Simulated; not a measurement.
# O6Pr2Cs4, PBE: a self-consistent calculation at fixed positions

Program: an electronic-structure code (development build), plane waves with its own PAW datasets. The cell matches entry 1527193 of the Crystallography Open Database, at 1.015 times its volume per atom.

## Input

Lengths are in Å, energies in eV and positions fractional. Keys for the starting density, mixing and convergence are left out.

```yaml
crystal:
  lattice:
    - [5.764356, 3.880764, 0.0]
    - [5.764356, -3.880764, 0.0]
    - [0.0, 0.0, -6.459898]
  atoms:
    - { symbol: O, position: [0.1195, 0.1195, 0.0] }
    - { symbol: O, position: [0.8805, 0.8805, 0.5] }
    - { symbol: O, position: [0.8805, 0.8805, 0.0] }
    - { symbol: O, position: [0.1195, 0.1195, 0.5] }
    - { symbol: Pr, position: [0.0889, 0.9111, 0.75] }
    - { symbol: Pr, position: [0.9111, 0.0889, 0.25] }
    - { symbol: Cs, position: [0.4773, 0.1915, 0.75] }
    - { symbol: Cs, position: [0.5227, 0.8085, 0.25] }
    - { symbol: Cs, position: [0.8085, 0.5227, 0.75] }
    - { symbol: Cs, position: [0.1915, 0.4773, 0.25] }
    - { symbol: O, position: [0.35, 0.65, 0.818] }
    - { symbol: O, position: [0.65, 0.35, 0.318] }
kpoints:
  mp_grid: { grid: [3, 3, 3], shift: [0.0, 0.0, 0.0] }
magnetization:
  spin_polarized: false
scf:
  occupations: { method: fermi_dirac }
  lower_state_search: "off"
hamiltonian:
  pseudopotentials: { kind: paw }
  xc: pbe
basis:
  ecutwfc: 420
```

## Result

- Free energy: -39968.2361 eV per cell, -3330.6863 eV per atom (its zero depends on the PAW datasets)
- Energy extrapolated to zero smearing: -39967.9359 eV per cell
- Valence electrons: 98
- k-points at the start of the run: 8
- Spin: not polarised

Electrons near each atom are the smooth valence density's integral over a sphere (radii in Å: O 0.95, Pr 1.40, Cs 1.40). The spheres may overlap, only waves up to 11 Å⁻¹ are summed, and the values aren't ionic charges.

| Atom | Electrons |
|---|---|
| O 1 | 5.62 |
| O 2 | 5.62 |
| O 3 | 5.62 |
| O 4 | 5.62 |
| Pr 5 | 10.81 |
| Pr 6 | 10.81 |
| Cs 7 | 6.70 |
| Cs 8 | 6.70 |
| Cs 9 | 6.70 |
| Cs 10 | 6.70 |
| O 11 | 5.59 |
| O 12 | 5.59 |

Long-wave Fourier components of the smooth valence density, as the integral over the cell of the density times exp(-iG·r), in electrons:

| h k l | d, Å | Re | Im |
|---|---|---|---|
| 0 1 0 | 6.438 | 19.2 | 0.00 |
| 1 0 0 | 6.438 | 19.2 | 0.00 |
| 1 1 0 | 5.764 | 20.5 | 0.00 |
| 0 1 1 | 4.560 | -8.81 | 3.78 |
| 0 1 -1 | 4.560 | 8.81 | 3.78 |
| 1 0 1 | 4.560 | 8.81 | -3.78 |
| 1 0 -1 | 4.560 | -8.81 | -3.78 |
| 1 -1 0 | 3.881 | 20.4 | 0.00 |
| 1 2 0 | 3.444 | 2.33 | 0.00 |
| 2 1 0 | 3.444 | 2.33 | 0.00 |
| 1 -1 1 | 3.327 | 17.2 | 3.89 |
| 1 -1 -1 | 3.327 | -17.2 | 3.89 |
| 0 0 2 | 3.230 | -13.2 | 7.27 |
| 0 2 0 | 3.219 | 5.25 | 0.00 |

This state isn't known to be the ground state. Spin polarisation was switched off, and a magnetic state may lie much lower.
